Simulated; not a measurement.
# Sr2F12Pb2, PBE: a self-consistent calculation at fixed positions

Program: an electronic-structure code (development build), plane waves with its own PAW datasets. The cell matches entry 1537424 of the Crystallography Open Database, at 1.008 times its volume per atom.

## Input

Lengths are in Å, energies in eV and positions fractional. Keys for the starting density, mixing and convergence are left out.

```yaml
crystal:
  lattice:
    - [5.224592, 0.0, 0.0]
    - [0.0, 5.224592, 0.0]
    - [0.0, 0.0, 8.985094]
  atoms:
    - { symbol: Sr, position: [0.0, 0.0, 0.0] }
    - { symbol: Sr, position: [0.0, 0.0, 0.5] }
    - { symbol: F, position: [0.196, 0.196, 0.25] }
    - { symbol: F, position: [0.804, 0.196, 0.75] }
    - { symbol: F, position: [0.804, 0.804, 0.25] }
    - { symbol: F, position: [0.196, 0.804, 0.75] }
    - { symbol: F, position: [0.804, 0.804, 0.75] }
    - { symbol: F, position: [0.196, 0.804, 0.25] }
    - { symbol: F, position: [0.196, 0.196, 0.75] }
    - { symbol: F, position: [0.804, 0.196, 0.25] }
    - { symbol: F, position: [0.0, 0.5, 0.5] }
    - { symbol: F, position: [0.5, 0.0, 0.0] }
    - { symbol: F, position: [0.5, 0.5, 0.0] }
    - { symbol: F, position: [0.5, 0.5, 0.5] }
    - { symbol: Pb, position: [0.5, 0.5, 0.25] }
    - { symbol: Pb, position: [0.5, 0.5, 0.75] }
kpoints:
  mp_grid: { grid: [4, 4, 2], shift: [0.5, 0.5, 0.0] }
magnetization:
  spin_polarized: false
scf:
  occupations: { method: fermi_dirac }
  lower_state_search: "off"
hamiltonian:
  pseudopotentials: { kind: paw }
  xc: pbe
basis:
  ecutwfc: 420
```

## Result

- Free energy: -40603.5774 eV per cell, -2537.7236 eV per atom (its zero depends on the PAW datasets)
- Energy extrapolated to zero smearing: -40603.4731 eV per cell
- Valence electrons: 132
- k-points at the start of the run: 6
- Spin: not polarised

Electrons near each atom are the smooth valence density's integral over a sphere (radii in Å: Sr 1.40, F 0.96, Pb 1.40). The spheres may overlap, only waves up to 11 Å⁻¹ are summed, and the values aren't ionic charges.

| Atom | Electrons |
|---|---|
| Sr 1 | 7.94 |
| Sr 2 | 7.94 |
| F 3 | 6.64 |
| F 4 | 6.64 |
| F 5 | 6.64 |
| F 6 | 6.64 |
| F 7 | 6.64 |
| F 8 | 6.64 |
| F 9 | 6.64 |
| F 10 | 6.64 |
| F 11 | 6.63 |
| F 12 | 6.63 |
| F 13 | 6.66 |
| F 14 | 6.66 |
| Pb 15 | 11.79 |
| Pb 16 | 11.79 |

Long-wave Fourier components of the smooth valence density, as the integral over the cell of the density times exp(-iG·r), in electrons:

| h k l | d, Å | Re | Im |
|---|---|---|---|
| 0 1 0 | 5.225 | -2.73 | 0.00 |
| 1 0 0 | 5.225 | -2.73 | 0.00 |
| 0 1 1 | 4.516 | 13.2 | 0.00 |
| 0 1 -1 | 4.516 | 13.2 | 0.00 |
| 1 0 1 | 4.516 | -13.2 | 0.00 |
| 1 0 -1 | 4.516 | -13.2 | 0.00 |
| 0 0 2 | 4.492 | -32.1 | 0.00 |
| 1 1 0 | 3.694 | 34.0 | 0.00 |
| 1 -1 0 | 3.694 | 34.0 | 0.00 |
| 0 1 2 | 3.406 | 0.17 | 0.00 |
| 0 1 -2 | 3.406 | 0.17 | 0.00 |
| 1 0 2 | 3.406 | 0.17 | 0.00 |
| 1 0 -2 | 3.406 | 0.17 | 0.00 |
| 1 1 2 | 2.853 | -9.84 | 0.00 |

This state isn't known to be the ground state.
